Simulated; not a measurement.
# Hg2Se2, HSE06: a self-consistent calculation at fixed positions

Program: an electronic-structure code (development build), plane waves with its own PAW datasets. The cell is strained, with displaced atoms. It was generated, and needn't be a real material.

## Input

Lengths are in Å, energies in eV and positions fractional. Keys for the starting density, mixing and convergence are left out.

```yaml
crystal:
  lattice:
    - [-3.156946, 6.028744, 3.027271]
    - [3.091455, -0.043808, 3.049397]
    - [3.12306, 3.035135, -0.075413]
  atoms:
    - { symbol: Hg, position: [0.97556, 0.993187, 0.99537] }
    - { symbol: Hg, position: [0.516154, 0.505966, 0.957915] }
    - { symbol: Se, position: [0.140569, 0.399594, 0.233535] }
    - { symbol: Se, position: [0.621219, 0.873265, 0.23615] }
kpoints:
  mp_grid: { grid: [2, 3, 3], shift: [0, 0, 0] }
magnetization:
  spin_polarized: false
scf:
  occupations: { method: fermi_dirac }
hamiltonian:
  pseudopotentials: { kind: paw }
  xc: hse06
basis:
  ecutwfc: 420
```

## Result

The hybrid ran on the mesh above. Its free energy and density were then corrected to a 3×5×5 mesh, by adding the change that a PBE run showed between the two meshes.

- Free energy: -38575.4132 eV per cell, -9643.8533 eV per atom (its zero depends on the PAW datasets)
- Valence electrons: 72
- k-points at the start of the run: 10
- Spin: not polarised

Electrons near each atom are the smooth valence density's integral over a sphere (radii in Å: Hg 1.40, Se 1.40). The spheres may overlap, only waves up to 11 Å⁻¹ are summed, and the values aren't ionic charges.

| Atom | Electrons |
|---|---|
| Hg 1 | 18.54 |
| Hg 2 | 18.61 |
| Se 3 | 14.96 |
| Se 4 | 15.12 |

Long-wave Fourier components of the smooth valence density, as its integral over the cell times exp(-iG·r), in electrons:

| h k l | d, Å | Re | Im |
|---|---|---|---|
| 1 0 0 | 7.093 | -1.38 | 3.33 |
| 0 1 0 | 3.723 | -1.34 | 2.69 |
| 0 1 1 | 3.720 | 1.59 | -0.90 |
| 1 0 1 | 3.709 | -1.01 | 1.13 |
| 0 0 1 | 3.614 | 30.3 | -20.0 |
| 1 -1 0 | 3.566 | 27.3 | 24.7 |
| 2 0 0 | 3.546 | 25.5 | -22.3 |
| 1 1 1 | 3.497 | 27.8 | 28.4 |
| 1 -1 -1 | 3.123 | 2.81 | -1.75 |
| 1 1 0 | 3.080 | 3.41 | 3.11 |
| 2 0 1 | 3.035 | 2.76 | 4.48 |
| 1 0 -1 | 2.884 | 1.56 | 4.70 |
| 2 -1 0 | 2.829 | 0.29 | 4.52 |
| 2 1 1 | 2.763 | 1.80 | 1.08 |

This state isn't known to be the ground state.
